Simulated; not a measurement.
# Rh4O6, r2SCAN: a self-consistent calculation at fixed positions

Program: an electronic-structure code (development build), plane waves with its own PAW datasets. The cell matches entry 1010584 of the Crystallography Open Database, at 1.012 times its volume per atom.

## Input

Lengths are in Å, energies in eV and positions fractional. Keys for the starting density, mixing and convergence are left out.

```yaml
crystal:
  lattice:
    - [5.47081004, 0.0, 0.0]
    - [3.08294701, 4.51943115, 0.0]
    - [3.08294701, 1.62889604, 4.21567572]
  atoms:
    - { symbol: Rh, position: [0.1, 0.1, 0.1] }
    - { symbol: Rh, position: [0.4, 0.4, 0.4] }
    - { symbol: Rh, position: [0.9, 0.9, 0.9] }
    - { symbol: Rh, position: [0.6, 0.6, 0.6] }
    - { symbol: O, position: [0.7, 0.8, 0.25] }
    - { symbol: O, position: [0.25, 0.7, 0.8] }
    - { symbol: O, position: [0.8, 0.25, 0.7] }
    - { symbol: O, position: [0.3, 0.2, 0.75] }
    - { symbol: O, position: [0.75, 0.3, 0.2] }
    - { symbol: O, position: [0.2, 0.75, 0.3] }
kpoints:
  mp_grid: { grid: [4, 4, 4], shift: [0.5, 0.5, 0.5] }
magnetization:
  spin_polarized: false
scf:
  occupations: { method: fermi_dirac }
  lower_state_search: "off"
hamiltonian:
  pseudopotentials: { kind: paw }
  xc: r2scan
basis:
  ecutwfc: 500
```

## Result

- Free energy: -29021.9321 eV per cell, -2902.1932 eV per atom (its zero depends on the PAW datasets)
- Energy extrapolated to zero smearing: -29021.8411 eV per cell
- Valence electrons: 104
- k-points at the start of the run: 10
- Spin: not polarised

Electrons near each atom are the smooth valence density's integral over a sphere (radii in Å: Rh 1.40, O 0.95). The spheres may overlap, only waves up to 11 Å⁻¹ are summed, and the values aren't ionic charges.

| Atom | Electrons |
|---|---|
| Rh 1 | 20.67 |
| Rh 2 | 20.67 |
| Rh 3 | 20.67 |
| Rh 4 | 20.67 |
| O 5 | 6.82 |
| O 6 | 6.82 |
| O 7 | 6.82 |
| O 8 | 6.82 |
| O 9 | 6.82 |
| O 10 | 6.82 |

Long-wave Fourier components of the smooth valence density, as its integral over the cell times exp(-iG·r), in electrons:

| h k l | d, Å | Re | Im |
|---|---|---|---|
| 1 0 1 | 3.727 | 24.0 | 0.00 |
| 1 1 0 | 3.727 | 24.0 | 0.00 |
| 0 1 1 | 3.727 | 24.0 | 0.00 |
| 1 1 2 | 2.724 | -38.7 | 0.00 |
| 1 2 1 | 2.724 | -38.7 | 0.00 |
| 2 1 1 | 2.724 | -38.7 | 0.00 |
| 0 1 -1 | 2.556 | 28.5 | 0.00 |
| 1 0 -1 | 2.556 | 28.5 | 0.00 |
| 1 -1 0 | 2.556 | 28.5 | 0.00 |
| 2 2 2 | 2.303 | -47.0 | 0.00 |
| 1 0 2 | 2.235 | 8.54 | 0.00 |
| 0 1 2 | 2.235 | -8.54 | 0.00 |
| 1 2 0 | 2.235 | -8.54 | 0.00 |
| 2 0 1 | 2.235 | -8.54 | 0.00 |

This state isn't known to be the ground state.
